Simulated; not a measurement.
# Bi8Ti4, PBE: a self-consistent calculation at fixed positions

Program: an electronic-structure code (development build), plane waves with its own PAW datasets. The cell is strained, with displaced atoms. It was generated, and needn't be a real material.

## Input

Lengths are in Å, energies in eV and positions fractional. Keys for the starting density, mixing and convergence are left out.

```yaml
crystal:
  lattice:
    - [-5.77175, 0.03633, -0.008972]
    - [2.901039, 0.017193, 9.534036]
    - [2.853374, 5.118476, 0.023202]
  atoms:
    - { symbol: Bi, position: [0.035943, 0.095831, 0.240092] }
    - { symbol: Bi, position: [0.249943, 0.426694, 0.262092] }
    - { symbol: Bi, position: [0.925953, 0.898622, 0.749171] }
    - { symbol: Bi, position: [0.807909, 0.594299, 0.757045] }
    - { symbol: Bi, position: [0.448004, 0.24568, 0.901095] }
    - { symbol: Bi, position: [0.798364, 0.261328, 0.579913] }
    - { symbol: Bi, position: [0.533081, 0.733704, 0.112641] }
    - { symbol: Bi, position: [0.235337, 0.75114, 0.427344] }
    - { symbol: Ti, position: [0.499479, 0.008407, 0.228332] }
    - { symbol: Ti, position: [0.779171, 0.500917, 0.2526] }
    - { symbol: Ti, position: [0.498138, 0.004107, 0.707342] }
    - { symbol: Ti, position: [0.331598, 0.527658, 0.782422] }
kpoints:
  mp_grid: { grid: [4, 2, 4], shift: [0.0, 0.0, 0.0] }
magnetization:
  spin_polarized: false
scf:
  occupations: { method: gaussian, width: 0.0579 }
  lower_state_search: "off"
hamiltonian:
  pseudopotentials: { kind: paw }
  xc: pbe
basis:
  ecutwfc: 420
```

## Result

- Free energy: -109171.2434 eV per cell, -9097.6036 eV per atom (its zero depends on the PAW datasets)
- Energy extrapolated to zero smearing: -109171.2364 eV per cell
- Valence electrons: 168
- k-points at the start of the run: 20
- Spin: not polarised

Electrons near each atom are the smooth valence density's integral over a sphere (radii in Å: Bi 1.40, Ti 1.40). The spheres may overlap, only waves up to 11 Å⁻¹ are summed, and the values aren't ionic charges.

| Atom | Electrons |
|---|---|
| Bi 1 | 12.89 |
| Bi 2 | 12.93 |
| Bi 3 | 12.93 |
| Bi 4 | 12.98 |
| Bi 5 | 12.94 |
| Bi 6 | 12.93 |
| Bi 7 | 13.00 |
| Bi 8 | 13.01 |
| Ti 9 | 10.87 |
| Ti 10 | 10.93 |
| Ti 11 | 10.88 |
| Ti 12 | 11.03 |

Long-wave Fourier components of the smooth valence density, as the integral over the cell of the density times exp(-iG·r), in electrons:

| h k l | d, Å | Re | Im |
|---|---|---|---|
| 0 1 0 | 9.529 | -3.13 | 3.08 |
| 0 0 1 | 5.136 | -1.49 | -0.76 |
| 1 0 0 | 4.891 | -14.5 | 0.98 |
| 1 -1 0 | 4.889 | -3.88 | 1.50 |
| 1 -1 -1 | 4.848 | 7.20 | -3.52 |
| 1 0 -1 | 4.833 | -1.72 | -0.31 |
| 0 2 0 | 4.765 | 11.3 | -7.30 |
| 0 1 1 | 4.535 | -4.08 | 0.75 |
| 0 1 -1 | 4.507 | -0.15 | -1.42 |
| 1 1 0 | 3.959 | -0.08 | 0.10 |
| 1 -2 0 | 3.956 | -4.06 | -0.93 |
| 1 -2 -1 | 3.944 | -5.76 | -0.31 |
| 1 1 -1 | 3.919 | 8.25 | 2.44 |
| 0 2 1 | 3.506 | 1.41 | -8.51 |

This state isn't known to be the ground state.
